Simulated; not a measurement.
# Bi2Fe2O6, BLYP: a self-consistent calculation at fixed positions

Program: an electronic-structure code (development build), plane waves with its own PAW datasets. The cell is a slab in vacuum. It was generated, and needn't be a real material.

## Input

Lengths are in Å, energies in eV and positions fractional. Keys for the starting density, mixing and convergence are left out.

```yaml
crystal:
  lattice:
    - [5.557404, 0.0, 0.0]
    - [-0.238118, -5.546844, 0.0]
    - [0.0, 0.0, 19.10536161]
  atoms:
    - { symbol: Bi, position: [0.344876, 0.355001, 0.55049398] }
    - { symbol: Bi, position: [0.892408, 0.870459, 0.53934365] }
    - { symbol: Fe, position: [0.758737, 0.35003, 0.45170961] }
    - { symbol: Fe, position: [0.319817, 0.835623, 0.45486422] }
    - { symbol: O, position: [0.962873, 0.641455, 0.44490129] }
    - { symbol: O, position: [0.260344, 0.810017, 0.55509871] }
    - { symbol: O, position: [0.02717, 0.096061, 0.48263193] }
    - { symbol: O, position: [0.764838, 0.413749, 0.54458124] }
    - { symbol: O, position: [0.521217, 0.108018, 0.47079466] }
    - { symbol: O, position: [0.468515, 0.57192, 0.45014997] }
kpoints:
  mp_grid: { grid: [3, 3, 1], shift: [0.0, 0.5, 0.0] }
magnetization:
  spin_polarized: false
scf:
  occupations: { method: fermi_dirac, width: 0.0106 }
  lower_state_search: "off"
hamiltonian:
  pseudopotentials: { kind: paw }
  xc: blyp
efield:
  axis: 3
  dipole_correction: true
  amplitude: -0.178
basis:
  ecutwfc: 420
```

## Result

- Free energy: -37234.5656 eV per cell, -3723.4566 eV per atom (its zero depends on the PAW datasets)
- Energy extrapolated to zero smearing: -37234.5637 eV per cell
- Valence electrons: 98
- k-points at the start of the run: 5
- Spin: not polarised

Electrons near each atom are the smooth valence density's integral over a sphere (radii in Å: Bi 1.40, Fe 1.40, O 0.95). The spheres may overlap, only waves up to 11 Å⁻¹ are summed, and the values aren't ionic charges.

| Atom | Electrons |
|---|---|
| Bi 1 | 12.58 |
| Bi 2 | 13.32 |
| Fe 3 | 16.28 |
| Fe 4 | 16.46 |
| O 5 | 5.57 |
| O 6 | 5.63 |
| O 7 | 5.83 |
| O 8 | 5.61 |
| O 9 | 5.68 |
| O 10 | 5.66 |

Long-wave Fourier components of the smooth valence density, as its integral over the cell times exp(-iG·r), in electrons:

| h k l | d, Å | Re | Im |
|---|---|---|---|
| 0 0 1 | 19.105 | -92.9 | -2.92 |
| 0 0 2 | 9.553 | 78.8 | 5.88 |
| 0 0 3 | 6.369 | -58.2 | -8.76 |
| 1 0 0 | 5.552 | -2.43 | -1.02 |
| 0 1 0 | 5.547 | -2.55 | 2.51 |
| 1 0 1 | 5.332 | 4.46 | 2.62 |
| 1 0 -1 | 5.332 | -0.07 | -1.06 |
| 0 1 1 | 5.327 | 2.95 | -1.15 |
| 0 1 -1 | 5.327 | 0.87 | -3.27 |
| 1 0 2 | 4.800 | -5.51 | -3.73 |
| 1 0 -2 | 4.800 | 2.47 | 3.43 |
| 0 1 2 | 4.797 | -1.94 | -0.49 |
| 0 1 -2 | 4.797 | 1.65 | 3.20 |
| 0 0 4 | 4.776 | 34.8 | 11.2 |

This state isn't known to be the ground state.
